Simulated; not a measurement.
# C4N8Hg4, PBE: a self-consistent calculation at fixed positions

Program: an electronic-structure code (development build), plane waves with its own PAW datasets. The cell is strained, with displaced atoms. It was generated, and needn't be a real material.

## Input

Lengths are in Å, energies in eV and positions fractional. Keys for the starting density, mixing and convergence are left out.

```yaml
crystal:
  lattice:
    - [6.956207, -0.052296, 0.111196]
    - [-0.05327, 7.192128, -0.1184]
    - [-2.138526, -0.069852, 5.138687]
  atoms:
    - { symbol: C, position: [0.236212, 0.121426, 0.435822] }
    - { symbol: C, position: [0.270795, 0.611126, 0.57077] }
    - { symbol: C, position: [0.763983, 0.887097, 0.575431] }
    - { symbol: C, position: [0.730113, 0.388724, 0.430225] }
    - { symbol: "N", position: [0.216717, 0.121059, 0.200193] }
    - { symbol: "N", position: [0.268078, 0.637288, 0.80009] }
    - { symbol: "N", position: [0.779782, 0.875028, 0.814798] }
    - { symbol: "N", position: [0.718984, 0.369115, 0.198114] }
    - { symbol: "N", position: [0.293092, 0.127009, 0.657102] }
    - { symbol: "N", position: [0.202826, 0.627159, 0.340492] }
    - { symbol: "N", position: [0.710648, 0.868789, 0.349869] }
    - { symbol: "N", position: [0.79569, 0.38561, 0.646725] }
    - { symbol: Hg, position: [0.764353, 0.118619, 0.991424] }
    - { symbol: Hg, position: [0.744105, 0.628416, 0.011149] }
    - { symbol: Hg, position: [0.242994, 0.861271, 0.995436] }
    - { symbol: Hg, position: [0.25743, 0.362737, 0.98706] }
kpoints:
  mp_grid: { grid: [3, 3, 4], shift: [0.5, 0.0, 0.5] }
magnetization:
  spin_polarized: false
scf:
  occupations: { method: fermi_dirac }
  lower_state_search: "off"
hamiltonian:
  pseudopotentials: { kind: paw }
  xc: pbe
basis:
  ecutwfc: 420
```

## Result

- Free energy: -59319.5393 eV per cell, -3707.4712 eV per atom (its zero depends on the PAW datasets)
- Energy extrapolated to zero smearing: -59319.5391 eV per cell
- Valence electrons: 136
- k-points at the start of the run: 18
- Spin: not polarised

Electrons near each atom are the smooth valence density's integral over a sphere (radii in Å: C 1.06, N 1.02, Hg 1.40). The spheres may overlap, only waves up to 11 Å⁻¹ are summed, and the values aren't ionic charges.

| Atom | Electrons |
|---|---|
| C 1 | 5.41 |
| C 2 | 5.13 |
| C 3 | 5.20 |
| C 4 | 5.52 |
| N 5 | 5.24 |
| N 6 | 5.28 |
| N 7 | 5.27 |
| N 8 | 5.24 |
| N 9 | 5.39 |
| N 10 | 5.24 |
| N 11 | 5.31 |
| N 12 | 5.44 |
| Hg 13 | 18.60 |
| Hg 14 | 18.48 |
| Hg 15 | 18.64 |
| Hg 16 | 18.44 |

Long-wave Fourier components of the smooth valence density, as the integral over the cell of the density times exp(-iG·r), in electrons:

| h k l | d, Å | Re | Im |
|---|---|---|---|
| 0 1 0 | 7.189 | 0.59 | 1.30 |
| 1 0 0 | 6.463 | 1.31 | -0.05 |
| 0 0 1 | 5.170 | 51.0 | 1.54 |
| 1 0 -1 | 5.050 | -1.28 | -0.12 |
| 1 -1 0 | 4.870 | 2.93 | 0.37 |
| 1 1 0 | 4.745 | 1.39 | 0.41 |
| 0 1 -1 | 4.264 | 4.01 | 0.10 |
| 1 1 -1 | 4.155 | 10.4 | 0.77 |
| 0 1 1 | 4.133 | -1.46 | 2.11 |
| 1 -1 -1 | 4.110 | 10.8 | 2.12 |
| 0 2 0 | 3.594 | -3.32 | -0.33 |
| 1 0 1 | 3.461 | 2.83 | 0.06 |
| 2 0 -1 | 3.354 | -30.3 | 2.67 |
| 2 0 0 | 3.232 | -87.1 | 0.90 |

This state isn't known to be the ground state.
